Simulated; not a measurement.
# Yb3Gd3Pb3, PBE: a self-consistent calculation at fixed positions

Program: an electronic-structure code (development build), plane waves with its own PAW datasets. The cell is a known structure type with other elements put in, then strained and with its atoms displaced. It was generated, and needn't be a real material.

## Input

Lengths are in Å, energies in eV and positions fractional. Keys for the starting density, mixing and convergence are left out.

```yaml
crystal:
  lattice:
    - [2.605204, 4.640066, 0.030866]
    - [-2.556268, 4.611813, 0.004133]
    - [0.059362, 0.044871, 12.016847]
  atoms:
    - { symbol: Yb, position: [0.99146, 0.012156, 0.334145] }
    - { symbol: Yb, position: [0.008577, 0.991709, 0.658255] }
    - { symbol: Yb, position: [0.945492, 0.026994, 0.00465] }
    - { symbol: Gd, position: [0.339522, 0.33761, 0.202346] }
    - { symbol: Gd, position: [0.327953, 0.333092, 0.816271] }
    - { symbol: Gd, position: [0.62556, 0.693583, 0.507356] }
    - { symbol: Pb, position: [0.615636, 0.710705, 0.173289] }
    - { symbol: Pb, position: [0.670075, 0.667416, 0.844589] }
    - { symbol: Pb, position: [0.303111, 0.3421, 0.489309] }
kpoints:
  mp_grid: { grid: [4, 4, 2], shift: [0.0, 0.5, 0.5] }
magnetization:
  spin_polarized: false
scf:
  occupations: { method: fermi_dirac }
  lower_state_search: "off"
hamiltonian:
  pseudopotentials: { kind: paw }
  xc: pbe
basis:
  ecutwfc: 420
```

## Result

- Free energy: -105082.8540 eV per cell, -11675.8727 eV per atom (its zero depends on the PAW datasets)
- Energy extrapolated to zero smearing: -105081.4424 eV per cell
- Valence electrons: 168
- k-points at the start of the run: 16
- Spin: not polarised

Electrons near each atom are the smooth valence density's integral over a sphere (radii in Å: Yb 1.40, Gd 1.40, Pb 1.40). The spheres may overlap, only waves up to 11 Å⁻¹ are summed, and the values aren't ionic charges.

| Atom | Electrons |
|---|---|
| Yb 1 | 22.00 |
| Yb 2 | 21.99 |
| Yb 3 | 21.93 |
| Gd 4 | 15.94 |
| Gd 5 | 15.89 |
| Gd 6 | 15.92 |
| Pb 7 | 12.20 |
| Pb 8 | 12.18 |
| Pb 9 | 12.22 |

Long-wave Fourier components of the smooth valence density, as its integral over the cell times exp(-iG·r), in electrons:

| h k l | d, Å | Re | Im |
|---|---|---|---|
| 0 0 1 | 12.016 | -5.98 | -2.85 |
| 0 0 2 | 6.008 | -5.01 | 1.97 |
| 1 1 0 | 4.626 | 23.2 | 4.51 |
| 1 0 0 | 4.528 | 18.3 | -1.11 |
| 0 1 0 | 4.487 | 26.7 | -4.07 |
| 1 1 1 | 4.328 | 1.98 | 4.86 |
| 1 1 -1 | 4.306 | -0.34 | 8.83 |
| 1 0 1 | 4.255 | -0.73 | 9.11 |
| 1 0 -1 | 4.220 | 0.27 | 4.07 |
| 0 1 -1 | 4.210 | 2.47 | -3.50 |
| 0 1 1 | 4.196 | -2.04 | -7.98 |
| 0 0 3 | 4.005 | -7.37 | 8.10 |
| 1 1 2 | 3.678 | 1.55 | -13.9 |
| 1 1 -2 | 3.652 | 6.28 | -4.31 |

This state isn't known to be the ground state.
